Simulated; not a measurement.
# Ca2H2Cl2, HSE06: a self-consistent calculation at fixed positions

Program: an electronic-structure code (development build), plane waves with its own PAW datasets. The cell is a known structure type with other elements put in, at an estimated volume. It was generated, and needn't be a real material.

## Input

Lengths are in Å, energies in eV and positions fractional. Keys for the starting density, mixing and convergence are left out.

```yaml
crystal:
  lattice:
    - [3.747485, 0.0, 0.0]
    - [0.0, 3.747485, 0.0]
    - [0.0, 0.0, 7.684385]
  atoms:
    - { symbol: Ca, position: [0.0, 0.5, 0.14] }
    - { symbol: Ca, position: [0.5, 0.0, 0.86] }
    - { symbol: H, position: [0.0, 0.0, 0.0] }
    - { symbol: H, position: [0.5, 0.5, 0.0] }
    - { symbol: Cl, position: [0.0, 0.5, 0.67] }
    - { symbol: Cl, position: [0.5, 0.0, 0.33] }
kpoints:
  mp_grid: { grid: [3, 3, 2], shift: [0, 0, 0] }
magnetization:
  spin_polarized: false
scf:
  occupations: { method: cold, width: 0.1443 }
hamiltonian:
  pseudopotentials: { kind: paw }
  xc: hse06
basis:
  ecutwfc: 420
```

## Result

The hybrid ran on the mesh above. Its free energy and density were then corrected to a 5×5×3 mesh, by adding the change that a PBE run showed between the two meshes.

- Free energy: -5836.2692 eV per cell, -972.7115 eV per atom (its zero depends on the PAW datasets)
- Valence electrons: 36
- k-points at the start of the run: 6
- Spin: not polarised

Electrons near each atom are the smooth valence density's integral over a sphere (radii in Å: Ca 1.40, H 0.66, Cl 1.28). The spheres may overlap, only waves up to 11 Å⁻¹ are summed, and the values aren't ionic charges.

| Atom | Electrons |
|---|---|
| Ca 1 | 8.45 |
| Ca 2 | 8.45 |
| H 3 | 0.73 |
| H 4 | 0.73 |
| Cl 5 | 6.22 |
| Cl 6 | 6.22 |

Long-wave Fourier components of the smooth valence density, as its integral over the cell times exp(-iG·r), in electrons:

| h k l | d, Å | Re | Im |
|---|---|---|---|
| 0 0 1 | 7.684 | 7.06 | 0.00 |
| 0 0 2 | 3.842 | -5.60 | 0.00 |
| 0 1 1 | 3.368 | 0.00 | 2.13 |
| 0 1 -1 | 3.368 | 0.00 | -2.13 |
| 1 0 1 | 3.368 | 0.00 | -2.13 |
| 1 0 -1 | 3.368 | 0.00 | 2.13 |
| 0 1 2 | 2.683 | 0.00 | 15.0 |
| 0 1 -2 | 2.683 | 0.00 | -15.0 |
| 1 0 2 | 2.683 | 0.00 | -15.0 |
| 1 0 -2 | 2.683 | 0.00 | 15.0 |
| 1 1 0 | 2.650 | -14.2 | 0.00 |
| 1 -1 0 | 2.650 | -14.2 | 0.00 |
| 0 0 3 | 2.562 | -1.82 | 0.00 |
| 1 1 1 | 2.505 | -2.22 | 0.00 |

This state isn't known to be the ground state.
